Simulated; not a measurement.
# Ga3NiSr, PBE0: a self-consistent calculation at fixed positions

Program: an electronic-structure code (development build), plane waves with its own PAW datasets. The cell is a known structure type with other elements put in, then strained and with its atoms displaced. It was generated, and needn't be a real material.

## Input

Lengths are in Å, energies in eV and positions fractional. Keys for the starting density, mixing and convergence are left out.

```yaml
crystal:
  lattice:
    - [0.040815, 4.362868, -0.022673]
    - [4.366928, 0.040815, -0.004754]
    - [2.209328, 2.227863, -5.040692]
  atoms:
    - { symbol: Ga, position: [0.724849, 0.249, 0.556548] }
    - { symbol: Ga, position: [0.255467, 0.734583, 0.514659] }
    - { symbol: Ga, position: [0.408944, 0.4165, 0.172183] }
    - { symbol: Ni, position: [0.669316, 0.693788, 0.658831], spin: 2.0 }
    - { symbol: Sr, position: [0.0516, 0.025266, 0.923742] }
kpoints:
  mp_grid: { grid: [3, 3, 2], shift: [0, 0, 0] }
magnetization:
  spin_polarized: true
scf:
  occupations: { method: fermi_dirac, width: 0.0933 }
hamiltonian:
  pseudopotentials: { kind: paw }
  xc: pbe0
basis:
  ecutwfc: 420
```

## Result

The hybrid ran on the mesh above. Its free energy and density were then corrected to a 5×5×4 mesh, by adding the change that a PBE run showed between the two meshes.

- Free energy: -20736.1058 eV per cell, -4147.2212 eV per atom (its zero depends on the PAW datasets)
- Valence electrons: 67
- k-points at the start of the run: 10
- Spin: collinear, with every site's spin moment under 0.01 μB

Electrons near each atom are the smooth valence density's integral over a sphere (radii in Å: Ga 1.40, Ni 1.38, Sr 1.40). The spheres may overlap, only waves up to 11 Å⁻¹ are summed, and the values aren't ionic charges.

| Atom | Electrons |
|---|---|
| Ga 1 | 12.26 |
| Ga 2 | 12.17 |
| Ga 3 | 11.86 |
| Ni 4 | 18.08 |
| Sr 5 | 8.14 |

Long-wave Fourier components of the smooth valence density, as its integral over the cell times exp(-iG·r), in electrons:

| h k l | d, Å | Re | Im |
|---|---|---|---|
| 0 0 1 | 5.027 | -18.8 | 12.1 |
| 1 0 1 | 4.017 | -11.0 | -7.41 |
| 0 1 1 | 4.008 | -8.61 | -5.49 |
| 0 1 0 | 4.002 | -9.15 | 8.22 |
| 1 0 0 | 3.987 | -12.4 | 5.72 |
| 1 1 1 | 3.115 | 9.49 | 0.23 |
| 1 -1 0 | 3.058 | 9.25 | 1.61 |
| 1 0 2 | 2.671 | 18.8 | 10.8 |
| 0 1 2 | 2.661 | 11.4 | 12.3 |
| 1 1 2 | 2.659 | 17.8 | 0.55 |
| 0 1 -1 | 2.656 | 14.6 | -14.0 |
| 1 0 -1 | 2.644 | 19.8 | -11.0 |
| 1 1 0 | 2.638 | 15.6 | -2.04 |
| 1 -1 1 | 2.619 | 15.8 | -0.12 |

This state isn't known to be the ground state.
